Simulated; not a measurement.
# Ti2As5O6Li7, PBE: a self-consistent calculation at fixed positions

Program: an electronic-structure code (development build), plane waves with its own PAW datasets. The cell is a stack of two films. It was generated, and needn't be a real material.

## Input

Lengths are in Å, energies in eV and positions fractional. Keys for the starting density, mixing and convergence are left out.

```yaml
crystal:
  lattice:
    - [6.113241, 0.003533, 0.002259]
    - [0.003028, 5.236005, 0.003573]
    - [0.002859, 0.005277, 7.739144]
  atoms:
    - { symbol: Ti, position: [0.45264, 0.125974, 0.075329] }
    - { symbol: Ti, position: [0.960643, 0.874475, 0.066743] }
    - { symbol: As, position: [0.615209, 0.623468, 0.196568] }
    - { symbol: As, position: [0.781981, 0.135581, 0.348786] }
    - { symbol: As, position: [0.282513, 0.878828, 0.35917] }
    - { symbol: As, position: [0.115197, 0.383998, 0.215343] }
    - { symbol: O, position: [0.132999, 0.563373, 0.703179] }
    - { symbol: O, position: [0.024576, 0.088583, 0.835304] }
    - { symbol: O, position: [0.264352, 0.143159, 0.540575] }
    - { symbol: Li, position: [0.062949, 0.423909, 0.906444] }
    - { symbol: Li, position: [0.219648, 0.910519, 0.718868] }
    - { symbol: Li, position: [0.34099, 0.44087, 0.562523] }
    - { symbol: O, position: [0.49276, 0.905522, 0.870803] }
    - { symbol: O, position: [0.668701, 0.461399, 0.669753] }
    - { symbol: O, position: [0.780028, 0.965563, 0.5539] }
    - { symbol: Li, position: [0.447292, 0.571996, 0.834319] }
    - { symbol: Li, position: [0.752105, 0.604566, 0.477239] }
    - { symbol: Li, position: [0.578458, 0.106569, 0.688057] }
    - { symbol: Li, position: [0.848818, 0.748349, 0.790937] }
    - { symbol: As, position: [0.97561, 0.255584, 0.627409] }
kpoints:
  mp_grid: { grid: [3, 4, 3], shift: [0.5, 0.5, 0.5] }
magnetization:
  spin_polarized: false
scf:
  occupations: { method: fermi_dirac }
  lower_state_search: "off"
hamiltonian:
  pseudopotentials: { kind: paw }
  xc: pbe
basis:
  ecutwfc: 420
```

## Result

- Free energy: -34122.2547 eV per cell, -1706.1127 eV per atom (its zero depends on the PAW datasets)
- Energy extrapolated to zero smearing: -34122.1362 eV per cell
- Valence electrons: 156
- k-points at the start of the run: 18
- Spin: not polarised

Electrons near each atom are the smooth valence density's integral over a sphere (radii in Å: Ti 1.40, As 1.40, O 0.95, Li 1.40). The spheres may overlap, only waves up to 11 Å⁻¹ are summed, and the values aren't ionic charges.

| Atom | Electrons |
|---|---|
| Ti 1 | 10.85 |
| Ti 2 | 10.75 |
| As 3 | 14.00 |
| As 4 | 14.43 |
| As 5 | 14.04 |
| As 6 | 14.00 |
| O 7 | 5.74 |
| O 8 | 5.77 |
| O 9 | 5.77 |
| Li 10 | 4.09 |
| Li 11 | 4.53 |
| Li 12 | 4.62 |
| O 13 | 5.67 |
| O 14 | 5.67 |
| O 15 | 5.79 |
| Li 16 | 3.66 |
| Li 17 | 3.94 |
| Li 18 | 4.28 |
| Li 19 | 3.27 |
| As 20 | 14.87 |

Long-wave Fourier components of the smooth valence density, as its integral over the cell times exp(-iG·r), in electrons:

| h k l | d, Å | Re | Im |
|---|---|---|---|
| 0 0 1 | 7.739 | -10.3 | -13.1 |
| 1 0 0 | 6.113 | 12.9 | 0.46 |
| 0 1 0 | 5.236 | 15.1 | -12.4 |
| 1 0 1 | 4.799 | -7.11 | 6.58 |
| 1 0 -1 | 4.795 | -7.79 | -12.1 |
| 0 1 1 | 4.340 | 3.80 | 11.4 |
| 0 1 -1 | 4.334 | -7.48 | 14.6 |
| 1 1 0 | 3.979 | -1.50 | -17.2 |
| 1 -1 0 | 3.974 | -0.36 | 16.0 |
| 0 0 2 | 3.870 | -18.7 | -16.6 |
| 1 1 1 | 3.541 | -13.3 | 11.3 |
| 1 1 -1 | 3.537 | -12.7 | 9.52 |
| 1 -1 -1 | 3.536 | 11.0 | -9.71 |
| 1 -1 1 | 3.535 | 9.98 | -10.1 |

This state isn't known to be the ground state.
